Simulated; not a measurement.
# As2Te2Y2, PBEsol: a self-consistent calculation at fixed positions

Program: an electronic-structure code (development build), plane waves with its own PAW datasets. The cell is a known structure type with other elements put in, at an estimated volume. It was generated, and needn't be a real material.

## Input

Lengths are in Å, energies in eV and positions fractional. Keys for the starting density, mixing and convergence are left out.

```yaml
crystal:
  lattice:
    - [0.0, 4.20538, 0.0]
    - [4.20538, 0.0, 0.0]
    - [2.10269, 2.10269, -8.747352]
  atoms:
    - { symbol: As, position: [0.5, 0.0, 0.0] }
    - { symbol: As, position: [0.0, 0.5, 0.0] }
    - { symbol: Te, position: [0.3145, 0.3145, 0.371] }
    - { symbol: Te, position: [0.6855, 0.6855, 0.629] }
    - { symbol: "Y", position: [0.1195, 0.1195, 0.761] }
    - { symbol: "Y", position: [0.8805, 0.8805, 0.239] }
kpoints:
  mp_grid: { grid: [5, 5, 2], shift: [0.5, 0.5, 0.0] }
magnetization:
  spin_polarized: false
scf:
  occupations: { method: fermi_dirac }
  lower_state_search: "off"
hamiltonian:
  pseudopotentials: { kind: paw }
  xc: pbesol
basis:
  ecutwfc: 420
```

## Result

- Free energy: -31026.0597 eV per cell, -5171.0100 eV per atom (its zero depends on the PAW datasets)
- Energy extrapolated to zero smearing: -31026.0181 eV per cell
- Valence electrons: 84
- k-points at the start of the run: 18
- Spin: not polarised

Electrons near each atom are the smooth valence density's integral over a sphere (radii in Å: As 1.40, Te 1.40, Y 1.40). The spheres may overlap, only waves up to 11 Å⁻¹ are summed, and the values aren't ionic charges.

| Atom | Electrons |
|---|---|
| As 1 | 13.97 |
| As 2 | 13.97 |
| Te 3 | 14.14 |
| Te 4 | 14.14 |
| Y 5 | 8.84 |
| Y 6 | 8.84 |

Long-wave Fourier components of the smooth valence density, as its integral over the cell times exp(-iG·r), in electrons:

| h k l | d, Å | Re | Im |
|---|---|---|---|
| 0 0 1 | 8.747 | 9.22 | 0.00 |
| 0 0 2 | 4.374 | 8.50 | 0.00 |
| 0 1 0 | 4.089 | 0.95 | 0.00 |
| 0 1 1 | 4.089 | 0.95 | 0.00 |
| 1 0 0 | 4.089 | 0.95 | 0.00 |
| 1 0 1 | 4.089 | 0.95 | 0.00 |
| 0 1 2 | 3.411 | 12.1 | 0.00 |
| 0 1 -1 | 3.411 | 12.1 | 0.00 |
| 1 0 2 | 3.411 | 12.1 | 0.00 |
| 1 0 -1 | 3.411 | 12.1 | 0.00 |
| 1 1 1 | 2.974 | 8.85 | 0.00 |
| 1 -1 0 | 2.974 | 8.85 | 0.00 |
| 0 0 3 | 2.916 | 31.3 | 0.00 |
| 1 1 0 | 2.815 | -30.7 | 0.00 |

This state isn't known to be the ground state.
